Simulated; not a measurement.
# Se3H4Sr2, revPBE: a self-consistent calculation at fixed positions

Program: an electronic-structure code (development build), plane waves with its own PAW datasets. The cell is a crystal's, with a point defect. It was generated, and needn't be a real material.

## Input

Lengths are in Å, energies in eV and positions fractional. Keys for the starting density, mixing and convergence are left out.

```yaml
crystal:
  lattice:
    - [2.362643, 4.143092, -5.149999]
    - [-2.427841, 4.202114, 0.017311]
    - [2.325375, 4.164336, 5.149778]
  atoms:
    - { symbol: Se, position: [0.432213, 0.338948, 0.897798] }
    - { symbol: Se, position: [0.068044, 0.661313, 0.600414] }
    - { symbol: Se, position: [0.572637, 0.662496, 0.106707] }
    - { symbol: H, position: [0.119581, 0.326464, 0.223658] }
    - { symbol: H, position: [0.61051, 0.334266, 0.716975] }
    - { symbol: H, position: [0.38235, 0.665146, 0.283442] }
    - { symbol: H, position: [0.88739, 0.663777, 0.782723] }
    - { symbol: Sr, position: [0.00035, 0.010698, 0.998145] }
    - { symbol: Sr, position: [0.505537, 0.998857, 0.502116] }
kpoints:
  mp_grid: { grid: [3, 4, 3], shift: [0.5, 0.0, 0.5] }
magnetization:
  spin_polarized: false
scf:
  occupations: { method: cold, width: 0.172 }
  lower_state_search: "off"
hamiltonian:
  pseudopotentials: { kind: paw }
  xc: revpbe
basis:
  ecutwfc: 420
```

## Result

- Free energy: -23582.2255 eV per cell, -2620.2473 eV per atom (its zero depends on the PAW datasets)
- Energy extrapolated to zero smearing: -23582.2184 eV per cell
- Valence electrons: 72
- k-points at the start of the run: 19
- Spin: not polarised

Electrons near each atom are the smooth valence density's integral over a sphere (radii in Å: Se 1.40, H 0.66, Sr 1.40). The spheres may overlap, only waves up to 11 Å⁻¹ are summed, and the values aren't ionic charges.

| Atom | Electrons |
|---|---|
| Se 1 | 14.80 |
| Se 2 | 14.82 |
| Se 3 | 14.81 |
| H 4 | 0.57 |
| H 5 | 0.59 |
| H 6 | 0.58 |
| H 7 | 0.58 |
| Sr 8 | 7.90 |
| Sr 9 | 7.92 |

Long-wave Fourier components of the smooth valence density, as its integral over the cell times exp(-iG·r), in electrons:

| h k l | d, Å | Re | Im |
|---|---|---|---|
| 1 0 0 | 6.436 | -12.9 | -5.49 |
| 0 0 1 | 6.409 | 11.2 | 8.26 |
| 1 0 -1 | 5.150 | -23.4 | -2.91 |
| 0 1 1 | 4.402 | 1.54 | -13.3 |
| 1 1 0 | 4.378 | 1.09 | 12.5 |
| 0 1 0 | 4.179 | -9.70 | 10.5 |
| 1 1 1 | 4.177 | -8.83 | -11.4 |
| 1 0 1 | 4.108 | -7.47 | 11.2 |
| 1 -1 -1 | 3.259 | 18.9 | 10.9 |
| 0 1 2 | 3.251 | 33.4 | 7.97 |
| 2 1 0 | 3.238 | 17.9 | 9.94 |
| 1 1 -1 | 3.232 | 33.9 | -8.92 |
| 2 0 0 | 3.218 | 32.1 | -9.48 |
| 0 0 2 | 3.205 | 16.4 | -10.9 |

This state isn't known to be the ground state.
